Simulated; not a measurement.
# F4Cs2Ag, r2SCAN: a self-consistent calculation at fixed positions

Program: an electronic-structure code (development build), plane waves with its own PAW datasets. The cell is strained, with displaced atoms. It was generated, and needn't be a real material.

## Input

Lengths are in Å, energies in eV and positions fractional. Keys for the starting density, mixing and convergence are left out.

```yaml
crystal:
  lattice:
    - [0.007226, 4.474804, -0.001367]
    - [4.471934, 0.007226, 0.005007]
    - [2.231825, 2.243133, -6.930962]
  atoms:
    - { symbol: F, position: [0.168428, 0.16422, 0.673205] }
    - { symbol: F, position: [0.863435, 0.850296, 0.287338] }
    - { symbol: Cs, position: [0.359361, 0.339806, 0.276604] }
    - { symbol: Cs, position: [0.586611, 0.632555, 0.742476] }
    - { symbol: F, position: [0.552066, 0.01674, 0.995964] }
    - { symbol: F, position: [0.999876, 0.506412, 0.992475] }
    - { symbol: Ag, position: [0.972068, 0.035831, 0.027511] }
kpoints:
  mp_grid: { grid: [4, 4, 3], shift: [0.0, 0.0, 0.0] }
magnetization:
  spin_polarized: false
scf:
  occupations: { method: fermi_dirac }
  lower_state_search: "off"
hamiltonian:
  pseudopotentials: { kind: paw }
  xc: r2scan
basis:
  ecutwfc: 500
```

## Result

- Free energy: -22217.5160 eV per cell, -3173.9309 eV per atom (its zero depends on the PAW datasets)
- Energy extrapolated to zero smearing: -22217.4709 eV per cell
- Valence electrons: 65
- k-points at the start of the run: 26
- Spin: not polarised

Electrons near each atom are the smooth valence density's integral over a sphere (radii in Å: F 0.96, Cs 1.40, Ag 1.40). The spheres may overlap, only waves up to 11 Å⁻¹ are summed, and the values aren't ionic charges.

| Atom | Electrons |
|---|---|
| F 1 | 6.67 |
| F 2 | 6.79 |
| Cs 3 | 6.72 |
| Cs 4 | 6.72 |
| F 5 | 6.75 |
| F 6 | 6.74 |
| Ag 7 | 18.49 |

Long-wave Fourier components of the smooth valence density, as the integral over the cell of the density times exp(-iG·r), in electrons:

| h k l | d, Å | Re | Im |
|---|---|---|---|
| 0 0 1 | 6.933 | 24.3 | -2.86 |
| 1 0 1 | 4.259 | 16.8 | 1.79 |
| 0 1 0 | 4.259 | 15.6 | -4.67 |
| 1 0 0 | 4.258 | 15.0 | 2.59 |
| 0 1 1 | 4.253 | 14.0 | -5.95 |
| 0 0 2 | 3.466 | 8.48 | -5.20 |
| 0 1 -1 | 3.217 | 7.86 | 1.80 |
| 1 0 2 | 3.216 | 8.10 | -1.48 |
| 1 0 -1 | 3.214 | 6.73 | 9.77 |
| 0 1 2 | 3.210 | 5.36 | -10.1 |
| 1 1 1 | 3.168 | 19.7 | 0.36 |
| 1 -1 0 | 3.158 | 18.6 | 5.96 |
| 1 1 0 | 2.883 | -2.44 | 2.32 |
| 1 1 2 | 2.880 | -3.67 | -3.45 |

This state isn't known to be the ground state.
